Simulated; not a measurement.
# Ir4Na2, PBE: a self-consistent calculation at fixed positions

Program: an electronic-structure code (development build), plane waves with its own PAW datasets. The cell is a known structure type with other elements put in, then strained and with its atoms displaced. It was generated, and needn't be a real material.

## Input

Lengths are in Å, energies in eV and positions fractional. Keys for the starting density, mixing and convergence are left out.

```yaml
crystal:
  lattice:
    - [0.004974, 3.670612, 3.648416]
    - [3.784598, -0.002545, 3.655935]
    - [3.78543, 3.678964, -0.003377]
  atoms:
    - { symbol: Ir, position: [0.640803, 0.649527, 0.648183] }
    - { symbol: Ir, position: [0.122518, 0.643531, 0.594127] }
    - { symbol: Ir, position: [0.602184, 0.629955, 0.111045] }
    - { symbol: Ir, position: [0.603434, 0.178863, 0.584051] }
    - { symbol: Na, position: [0.999303, 0.997376, 0.013973] }
    - { symbol: Na, position: [0.192899, 0.261499, 0.311798] }
kpoints:
  mp_grid: { grid: [4, 4, 4], shift: [0.0, 0.5, 0.5] }
magnetization:
  spin_polarized: false
scf:
  occupations: { method: fermi_dirac }
  lower_state_search: "off"
hamiltonian:
  pseudopotentials: { kind: paw }
  xc: pbe
basis:
  ecutwfc: 420
```

## Result

- Free energy: -50711.6543 eV per cell, -8451.9424 eV per atom (its zero depends on the PAW datasets)
- Energy extrapolated to zero smearing: -50711.5545 eV per cell
- Valence electrons: 86
- k-points at the start of the run: 32
- Spin: not polarised

Electrons near each atom are the smooth valence density's integral over a sphere (radii in Å: Ir 1.40, Na 1.40). The spheres may overlap, only waves up to 11 Å⁻¹ are summed, and the values aren't ionic charges.

| Atom | Electrons |
|---|---|
| Ir 1 | 16.32 |
| Ir 2 | 16.24 |
| Ir 3 | 16.30 |
| Ir 4 | 16.18 |
| Na 5 | 8.51 |
| Na 6 | 8.55 |

Long-wave Fourier components of the smooth valence density, as its integral over the cell times exp(-iG·r), in electrons:

| h k l | d, Å | Re | Im |
|---|---|---|---|
| 0 0 1 | 4.281 | -14.9 | 8.01 |
| 0 1 0 | 4.279 | -11.8 | 10.8 |
| 1 1 1 | 4.275 | -3.69 | -18.4 |
| 1 0 0 | 4.268 | -9.16 | 9.38 |
| 0 1 1 | 3.783 | -1.57 | 3.22 |
| 1 0 1 | 3.676 | -3.51 | 0.29 |
| 1 1 0 | 3.654 | 2.21 | -1.70 |
| 1 1 2 | 2.638 | 12.5 | 3.26 |
| 1 -1 0 | 2.634 | 12.7 | -0.64 |
| 1 2 1 | 2.629 | 13.9 | 6.94 |
| 1 0 -1 | 2.627 | 10.8 | 5.24 |
| 0 1 -1 | 2.595 | 13.1 | 5.78 |
| 2 1 1 | 2.588 | 12.5 | 8.80 |
| 1 2 2 | 2.269 | 8.28 | -17.3 |

This state isn't known to be the ground state.
